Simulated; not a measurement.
# Rh3Ce, PBE: a self-consistent calculation at fixed positions

Program: an electronic-structure code (development build), plane waves with its own PAW datasets. The cell matches entry 1524497 of the Crystallography Open Database, at 1.034 times its volume per atom.

## Input

Lengths are in Å, energies in eV and positions fractional. Keys for the starting density, mixing and convergence are left out.

```yaml
crystal:
  lattice:
    - [4.06790734, 0.0, 0.0]
    - [0.0, 4.06790734, 0.0]
    - [0.0, 0.0, 4.06790734]
  atoms:
    - { symbol: Rh, position: [0.0, 0.5, 0.5] }
    - { symbol: Rh, position: [0.5, 0.0, 0.5] }
    - { symbol: Rh, position: [0.5, 0.5, 0.0] }
    - { symbol: Ce, position: [0.0, 0.0, 0.0] }
kpoints:
  mp_grid: { grid: [5, 5, 5], shift: [0.0, 0.0, 0.0] }
magnetization:
  spin_polarized: true
scf:
  occupations: { method: fermi_dirac, width: 0.0238 }
hamiltonian:
  pseudopotentials: { kind: paw }
  xc: pbe
basis:
  ecutwfc: 420
```

## Result

- Free energy: -25786.6894 eV per cell, -6446.6724 eV per atom (its zero depends on the PAW datasets)
- Energy extrapolated to zero smearing: -25786.6849 eV per cell
- Valence electrons: 63
- k-points at the start of the run: 10
- Spin: collinear, with every site's spin moment under 0.01 μB

Electrons near each atom are the smooth valence density's integral over a sphere (radii in Å: Rh 1.40, Ce 1.40). The spheres may overlap, only waves up to 11 Å⁻¹ are summed, and the values aren't ionic charges.

| Atom | Electrons |
|---|---|
| Rh 1 | 16.28 |
| Rh 2 | 16.28 |
| Rh 3 | 16.28 |
| Ce 4 | 9.64 |

Long-wave Fourier components of the smooth valence density, as its integral over the cell times exp(-iG·r), in electrons:

| h k l | d, Å | Re | Im |
|---|---|---|---|
| 0 0 1 | 4.068 | -6.15 | 0.00 |
| 0 1 0 | 4.068 | -6.15 | 0.00 |
| 1 0 0 | 4.068 | -6.15 | 0.00 |
| 0 1 1 | 2.876 | -6.10 | 0.00 |
| 0 1 -1 | 2.876 | -6.10 | 0.00 |
| 1 0 1 | 2.876 | -6.10 | 0.00 |
| 1 0 -1 | 2.876 | -6.10 | 0.00 |
| 1 1 0 | 2.876 | -6.10 | 0.00 |
| 1 -1 0 | 2.876 | -6.10 | 0.00 |
| 1 1 1 | 2.349 | 27.5 | 0.00 |
| 1 1 -1 | 2.349 | 27.5 | 0.00 |
| 1 -1 1 | 2.349 | 27.5 | 0.00 |
| 1 -1 -1 | 2.349 | 27.5 | 0.00 |
| 0 0 2 | 2.034 | 22.0 | 0.00 |

This state isn't known to be the ground state. An open f shell has many self-consistent states, and a run often ends in a higher one.
